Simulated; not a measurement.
# Nb2Ni4S8Na2, r2SCAN: a self-consistent calculation at fixed positions

Program: an electronic-structure code (development build), plane waves with its own PAW datasets. The cell is a known structure type with other elements put in, at an estimated volume. It was generated, and needn't be a real material.

## Input

Lengths are in Å, energies in eV and positions fractional. Keys for the starting density, mixing and convergence are left out.

```yaml
crystal:
  lattice:
    - [-7.322286, 0.0, 0.0]
    - [0.0, 0.0, 5.459582]
    - [0.0, 9.052999, 2.729791]
  atoms:
    - { symbol: Nb, position: [0.75, 0.8638, 0.7756] }
    - { symbol: Nb, position: [0.25, 0.6394, 0.2244] }
    - { symbol: Ni, position: [0.75, 0.3578, 0.7884] }
    - { symbol: Ni, position: [0.25, 0.1462, 0.2116] }
    - { symbol: Ni, position: [0.5, 0.728, 0.0] }
    - { symbol: Ni, position: [0.0, 0.728, 0.0] }
    - { symbol: S, position: [0.75, 0.9936, 0.986] }
    - { symbol: S, position: [0.25, 0.9796, 0.014] }
    - { symbol: S, position: [0.4995, 0.616, 0.7842] }
    - { symbol: S, position: [0.5005, 0.4002, 0.2158] }
    - { symbol: S, position: [0.0005, 0.616, 0.7842] }
    - { symbol: S, position: [0.9995, 0.4002, 0.2158] }
    - { symbol: S, position: [0.75, 0.215, 0.5802] }
    - { symbol: S, position: [0.25, 0.7952, 0.4198] }
    - { symbol: Na, position: [0.75, 0.8259, 0.3614] }
    - { symbol: Na, position: [0.25, 0.1873, 0.6386] }
kpoints:
  mp_grid: { grid: [3, 4, 2], shift: [0.5, 0.5, 0.0] }
magnetization:
  spin_polarized: false
scf:
  occupations: { method: fermi_dirac }
  lower_state_search: "off"
hamiltonian:
  pseudopotentials: { kind: paw }
  xc: r2scan
basis:
  ecutwfc: 500
```

## Result

- Free energy: -42745.1153 eV per cell, -2671.5697 eV per atom (its zero depends on the PAW datasets)
- Energy extrapolated to zero smearing: -42744.9034 eV per cell
- Valence electrons: 164
- k-points at the start of the run: 8
- Spin: not polarised

Electrons near each atom are the smooth valence density's integral over a sphere (radii in Å: Nb 1.40, Ni 1.38, S 1.32, Na 1.40). The spheres may overlap, only waves up to 11 Å⁻¹ are summed, and the values aren't ionic charges.

| Atom | Electrons |
|---|---|
| Nb 1 | 11.89 |
| Nb 2 | 11.89 |
| Ni 3 | 17.81 |
| Ni 4 | 17.81 |
| Ni 5 | 17.84 |
| Ni 6 | 17.84 |
| S 7 | 5.52 |
| S 8 | 5.52 |
| S 9 | 5.49 |
| S 10 | 5.49 |
| S 11 | 5.49 |
| S 12 | 5.49 |
| S 13 | 5.44 |
| S 14 | 5.44 |
| Na 15 | 8.04 |
| Na 16 | 8.04 |

Long-wave Fourier components of the smooth valence density, as its integral over the cell times exp(-iG·r), in electrons:

| h k l | d, Å | Re | Im |
|---|---|---|---|
| 0 0 1 | 9.053 | 41.9 | 0.00 |
| 1 0 1 | 5.693 | -46.2 | 0.00 |
| 1 0 -1 | 5.693 | 46.2 | 0.00 |
| 0 1 0 | 5.227 | -1.08 | 23.2 |
| 0 1 1 | 5.227 | -1.08 | 23.2 |
| 0 0 2 | 4.527 | -19.3 | 0.00 |
| 1 1 0 | 4.254 | -5.18 | -6.97 |
| 1 1 1 | 4.254 | 5.18 | 6.97 |
| 1 -1 0 | 4.254 | 5.18 | -6.97 |
| 1 -1 -1 | 4.254 | -5.18 | 6.97 |
| 0 1 2 | 4.049 | -9.05 | 34.6 |
| 0 1 -1 | 4.049 | -9.05 | 34.6 |
| 1 0 2 | 3.850 | -28.4 | 0.00 |
| 1 0 -2 | 3.850 | 28.4 | 0.00 |

This state isn't known to be the ground state.
